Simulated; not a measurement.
# Rb2NaLaS2, a composed functional: a self-consistent calculation at fixed positions

Program: an electronic-structure code (development build), plane waves with its own PAW datasets. The cell is a crystal's, with a point defect. It was generated, and needn't be a real material.

## Input

Lengths are in Å, energies in eV and positions fractional. Keys for the starting density, mixing and convergence are left out.

```yaml
crystal:
  lattice:
    - [4.761445, -0.066472, 0.003539]
    - [-0.066472, 4.787733, -0.036275]
    - [0.005697, -0.05839, 7.632152]
  atoms:
    - { symbol: Rb, position: [0.980438, 0.516986, 0.650772] }
    - { symbol: Rb, position: [0.497309, 0.997255, 0.344613] }
    - { symbol: Na, position: [0.003212, 0.999094, 0.999275] }
    - { symbol: La, position: [0.478899, 0.521036, 0.014648] }
    - { symbol: S, position: [0.97315, 0.501656, 0.197929] }
    - { symbol: S, position: [0.503851, 0.999345, 0.80672] }
kpoints:
  mp_grid: { grid: [2, 2, 2], shift: [0, 0, 0] }
magnetization:
  spin_polarized: false
scf:
  occupations: { method: fermi_dirac }
hamiltonian:
  pseudopotentials: { kind: paw }
  xc:
    exchange: pbe
    correlation: pbe
    exx: { coeff: 0.239, omega: 0.159 }
basis:
  ecutwfc: 420
```

## Result

The hybrid ran on the mesh above. Its free energy and density were then corrected to a 4×4×3 mesh, by adding the change that a PBE run showed between the two meshes.

- Free energy: -16090.1944 eV per cell, -2681.6991 eV per atom (its zero depends on the PAW datasets)
- Valence electrons: 50
- k-points at the start of the run: 8
- Spin: not polarised

Electrons near each atom are the smooth valence density's integral over a sphere (radii in Å: Rb 1.40, Na 1.40, La 1.40, S 1.32). The spheres may overlap, only waves up to 11 Å⁻¹ are summed, and the values aren't ionic charges.

| Atom | Electrons |
|---|---|
| Rb 1 | 7.48 |
| Rb 2 | 7.50 |
| Na 3 | 8.42 |
| La 4 | 8.35 |
| S 5 | 5.39 |
| S 6 | 5.34 |

Long-wave Fourier components of the smooth valence density, as its integral over the cell times exp(-iG·r), in electrons:

| h k l | d, Å | Re | Im |
|---|---|---|---|
| 0 0 1 | 7.631 | 12.4 | -0.99 |
| 0 1 0 | 4.786 | 0.72 | 1.83 |
| 1 0 0 | 4.760 | 0.60 | 0.45 |
| 0 1 -1 | 4.083 | 1.94 | 1.49 |
| 1 0 1 | 4.041 | 1.05 | 1.25 |
| 1 0 -1 | 4.037 | 1.40 | -3.34 |
| 0 1 1 | 4.027 | 1.38 | -0.60 |
| 0 0 2 | 3.816 | 3.24 | -0.89 |
| 1 -1 0 | 3.423 | -4.38 | -0.48 |
| 1 1 0 | 3.329 | -4.07 | -0.79 |
| 1 -1 1 | 3.137 | 14.3 | 1.17 |
| 1 -1 -1 | 3.110 | 13.5 | 1.60 |
| 1 1 -1 | 3.062 | 14.4 | 0.19 |
| 1 1 1 | 3.041 | 13.2 | -0.42 |

This state isn't known to be the ground state.
